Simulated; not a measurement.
# Se8Cu4Al4, PBE: a self-consistent calculation at fixed positions

Program: an electronic-structure code (development build), plane waves with its own PAW datasets. The cell is a slab in vacuum. It was generated, and needn't be a real material.

## Input

Lengths are in Å, energies in eV and positions fractional. Keys for the starting density, mixing and convergence are left out.

```yaml
crystal:
  lattice:
    - [5.633784, 0.0, 0.0]
    - [-0.000845, -5.634176, 0.0]
    - [0.0, 0.0, 23.432441]
  atoms:
    - { symbol: Se, position: [0.579739, 0.573784, 0.097862] }
    - { symbol: Se, position: [0.059907, 0.08619, 0.333244] }
    - { symbol: Se, position: [0.528022, 0.988531, 0.194176] }
    - { symbol: Se, position: [0.047195, 0.617072, 0.431517] }
    - { symbol: Se, position: [0.019399, 0.085729, 0.094466] }
    - { symbol: Se, position: [0.590304, 0.548823, 0.324055] }
    - { symbol: Se, position: [0.096739, 0.566467, 0.215518] }
    - { symbol: Se, position: [0.599921, 0.015076, 0.442457] }
    - { symbol: Cu, position: [0.281761, 0.294182, 0.145257] }
    - { symbol: Cu, position: [0.809307, 0.832463, 0.396805] }
    - { symbol: Cu, position: [0.302918, 0.859705, 0.041175] }
    - { symbol: Cu, position: [0.834331, 0.346516, 0.266813] }
    - { symbol: Al, position: [0.80633, 0.867872, 0.147658] }
    - { symbol: Al, position: [0.344474, 0.320659, 0.368055] }
    - { symbol: Al, position: [0.819148, 0.355961, 0.026859] }
    - { symbol: Al, position: [0.342412, 0.778877, 0.267623] }
kpoints:
  mp_grid: { grid: [3, 3, 1], shift: [0.5, 0.5, 0.0] }
magnetization:
  spin_polarized: false
scf:
  occupations: { method: fermi_dirac }
  lower_state_search: "off"
hamiltonian:
  pseudopotentials: { kind: paw }
  xc: pbe
basis:
  ecutwfc: 420
```

## Result

- Free energy: -72400.7749 eV per cell, -4525.0484 eV per atom (its zero depends on the PAW datasets)
- Energy extrapolated to zero smearing: -72400.6636 eV per cell
- Valence electrons: 216
- k-points at the start of the run: 5
- Spin: not polarised

Electrons near each atom are the smooth valence density's integral over a sphere (radii in Å: Se 1.40, Cu 1.40, Al 1.40). The spheres may overlap, only waves up to 11 Å⁻¹ are summed, and the values aren't ionic charges.

| Atom | Electrons |
|---|---|
| Se 1 | 15.16 |
| Se 2 | 15.15 |
| Se 3 | 15.41 |
| Se 4 | 15.23 |
| Se 5 | 15.46 |
| Se 6 | 15.43 |
| Se 7 | 15.27 |
| Se 8 | 15.42 |
| Cu 9 | 18.61 |
| Cu 10 | 19.80 |
| Cu 11 | 18.13 |
| Cu 12 | 18.68 |
| Al 13 | 2.88 |
| Al 14 | 2.34 |
| Al 15 | 1.86 |
| Al 16 | 2.40 |

Long-wave Fourier components of the smooth valence density, as its integral over the cell times exp(-iG·r), in electrons:

| h k l | d, Å | Re | Im |
|---|---|---|---|
| 0 0 1 | 23.432 | 5.66 | -146 |
| 0 0 2 | 11.716 | -12.9 | -3.26 |
| 0 0 3 | 7.811 | 0.10 | -55.3 |
| 0 0 4 | 5.858 | -26.9 | 2.51 |
| 0 1 0 | 5.634 | 7.37 | 8.44 |
| 1 0 0 | 5.634 | 8.11 | 4.13 |
| 0 1 1 | 5.478 | -6.24 | -6.46 |
| 0 1 -1 | 5.478 | 6.53 | -18.3 |
| 1 0 1 | 5.478 | -8.32 | -47.0 |
| 1 0 -1 | 5.478 | -22.1 | -29.8 |
| 0 1 2 | 5.078 | 7.79 | 32.1 |
| 0 1 -2 | 5.078 | 47.6 | 28.1 |
| 1 0 2 | 5.077 | -47.4 | 10.2 |
| 1 0 -2 | 5.077 | 32.7 | -28.2 |

This state isn't known to be the ground state.
